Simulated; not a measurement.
# CrAlO5, r2SCAN +U: a self-consistent calculation at fixed positions

Program: an electronic-structure code (development build), plane waves with its own PAW datasets. The cell is a known structure type with other elements put in, at an estimated volume. It was generated, and needn't be a real material.

## Input

Lengths are in Å, energies in eV and positions fractional. Keys for the starting density, mixing and convergence are left out.

```yaml
crystal:
  lattice:
    - [0.0, 0.0, 3.38171213]
    - [3.5310068, -2.94832776, 1.69085657]
    - [3.5310068, 2.94832776, -1.69085657]
  atoms:
    - { symbol: Cr, position: [0.0, 0.0, 0.0] }
    - { symbol: Al, position: [0.0, 0.5, 0.5] }
    - { symbol: O, position: [0.0, 0.742, 0.742] }
    - { symbol: O, position: [0.0, 0.258, 0.258] }
    - { symbol: O, position: [0.5, 0.5, 0.5] }
    - { symbol: O, position: [0.709, 0.791, 0.209] }
    - { symbol: O, position: [0.291, 0.209, 0.791] }
kpoints:
  mp_grid: { grid: [6, 4, 4], shift: [0.5, 0.0, 0.0] }
magnetization:
  spin_polarized: false
scf:
  occupations: { method: fermi_dirac, width: 0.0178 }
  lower_state_search: "off"
hamiltonian:
  pseudopotentials: { kind: paw }
  xc: r2scan
  hubbard:
    projectors: all-electron-ortho-atomic
    sites: [{ species: Cr, l: d, u_eff: 4.93 }]
basis:
  ecutwfc: 500
```

## Result

- Free energy: -6755.6927 eV per cell, -965.0990 eV per atom (its zero depends on the PAW datasets)
- Energy extrapolated to zero smearing: -6755.6902 eV per cell
- Valence electrons: 47
- k-points at the start of the run: 30
- Spin: not polarised

Electrons near each atom are the smooth valence density's integral over a sphere (radii in Å: Cr 1.40, Al 1.40, O 0.95). The spheres may overlap, only waves up to 11 Å⁻¹ are summed, and the values aren't ionic charges.

| Atom | Electrons |
|---|---|
| Cr 1 | 13.94 |
| Al 2 | 6.98 |
| O 3 | 5.63 |
| O 4 | 5.63 |
| O 5 | 5.77 |
| O 6 | 5.68 |
| O 7 | 5.68 |

Eigenvalues of the Hubbard occupation matrices (for one spin):

- Cr 1 3d: 0.07 0.39 0.44 0.54 0.62

Long-wave Fourier components of the smooth valence density, as its integral over the cell times exp(-iG·r), in electrons:

| h k l | d, Å | Re | Im |
|---|---|---|---|
| 0 0 1 | 4.526 | 6.58 | 0.00 |
| 0 1 0 | 4.526 | 6.58 | 0.00 |
| 0 1 1 | 3.531 | 15.7 | 0.00 |
| 1 0 -1 | 3.050 | 3.67 | 0.00 |
| 1 1 0 | 3.050 | 3.67 | 0.00 |
| 0 1 -1 | 2.948 | 15.0 | 0.00 |
| 1 0 0 | 2.933 | 11.5 | 0.00 |
| 1 1 -1 | 2.933 | 11.5 | 0.00 |
| 0 0 2 | 2.263 | -2.02 | 0.00 |
| 0 2 0 | 2.263 | -2.02 | 0.00 |
| 1 0 -2 | 2.256 | -4.83 | 0.00 |
| 1 1 1 | 2.256 | -4.83 | 0.00 |
| 1 2 0 | 2.256 | -4.83 | 0.00 |
| 1 -1 -1 | 2.256 | -4.83 | 0.00 |

This state isn't known to be the ground state.
